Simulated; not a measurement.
# N8C4Ge2, r2SCAN: a self-consistent calculation at fixed positions

Program: an electronic-structure code (development build), plane waves with its own PAW datasets. The cell is a known structure type with other elements put in, at an estimated volume. It was generated, and needn't be a real material.

## Input

Lengths are in Å, energies in eV and positions fractional. Keys for the starting density, mixing and convergence are left out.

```yaml
crystal:
  lattice:
    - [6.228574, 0.0, 0.0]
    - [0.0, 6.228574, 0.0]
    - [0.0, 0.0, 6.228574]
  atoms:
    - { symbol: "N", position: [0.103, 0.103, 0.103] }
    - { symbol: "N", position: [0.897, 0.603, 0.603] }
    - { symbol: "N", position: [0.397, 0.397, 0.103] }
    - { symbol: "N", position: [0.603, 0.897, 0.603] }
    - { symbol: "N", position: [0.103, 0.397, 0.397] }
    - { symbol: "N", position: [0.897, 0.897, 0.897] }
    - { symbol: "N", position: [0.397, 0.103, 0.397] }
    - { symbol: "N", position: [0.603, 0.603, 0.897] }
    - { symbol: C, position: [0.0, 0.0, 0.0] }
    - { symbol: C, position: [0.0, 0.5, 0.5] }
    - { symbol: C, position: [0.5, 0.5, 0.0] }
    - { symbol: C, position: [0.5, 0.0, 0.5] }
    - { symbol: Ge, position: [0.25, 0.25, 0.25] }
    - { symbol: Ge, position: [0.75, 0.75, 0.75] }
kpoints:
  mp_grid: { grid: [3, 3, 3], shift: [0.5, 0.5, 0.5] }
magnetization:
  spin_polarized: false
scf:
  occupations: { method: fermi_dirac, width: 0.0395 }
  lower_state_search: "off"
hamiltonian:
  pseudopotentials: { kind: paw }
  xc: r2scan
basis:
  ecutwfc: 500
```

## Result

- Free energy: -12677.1842 eV per cell, -905.5132 eV per atom (its zero depends on the PAW datasets)
- Energy extrapolated to zero smearing: -12677.1842 eV per cell
- Valence electrons: 84
- k-points at the start of the run: 4
- Spin: not polarised

Electrons near each atom are the smooth valence density's integral over a sphere (radii in Å: N 1.02, C 1.06, Ge 1.40). The spheres may overlap, only waves up to 11 Å⁻¹ are summed, and the values aren't ionic charges.

| Atom | Electrons |
|---|---|
| N 1 | 6.01 |
| N 2 | 6.01 |
| N 3 | 6.01 |
| N 4 | 6.01 |
| N 5 | 6.01 |
| N 6 | 6.01 |
| N 7 | 6.01 |
| N 8 | 6.01 |
| C 9 | 6.14 |
| C 10 | 6.14 |
| C 11 | 6.14 |
| C 12 | 6.14 |
| Ge 13 | 17.05 |
| Ge 14 | 17.05 |

Long-wave Fourier components of the smooth valence density, as its integral over the cell times exp(-iG·r), in electrons:

| h k l | d, Å | Re | Im |
|---|---|---|---|
| 0 1 1 | 4.404 | -35.0 | 0.00 |
| 0 1 -1 | 4.404 | 35.0 | 0.00 |
| 1 0 1 | 4.404 | -35.0 | 0.00 |
| 1 0 -1 | 4.404 | 35.0 | 0.00 |
| 1 1 0 | 4.404 | -35.0 | 0.00 |
| 1 -1 0 | 4.404 | 35.0 | 0.00 |
| 1 1 1 | 3.596 | 26.2 | 0.00 |
| 1 1 -1 | 3.596 | 26.2 | 0.00 |
| 1 -1 1 | 3.596 | 26.2 | 0.00 |
| 1 -1 -1 | 3.596 | 26.2 | 0.00 |
| 0 0 2 | 3.114 | -2.62 | 0.00 |
| 0 2 0 | 3.114 | -2.62 | 0.00 |
| 2 0 0 | 3.114 | -2.62 | 0.00 |
| 1 1 2 | 2.543 | 14.8 | 0.00 |

This state isn't known to be the ground state.
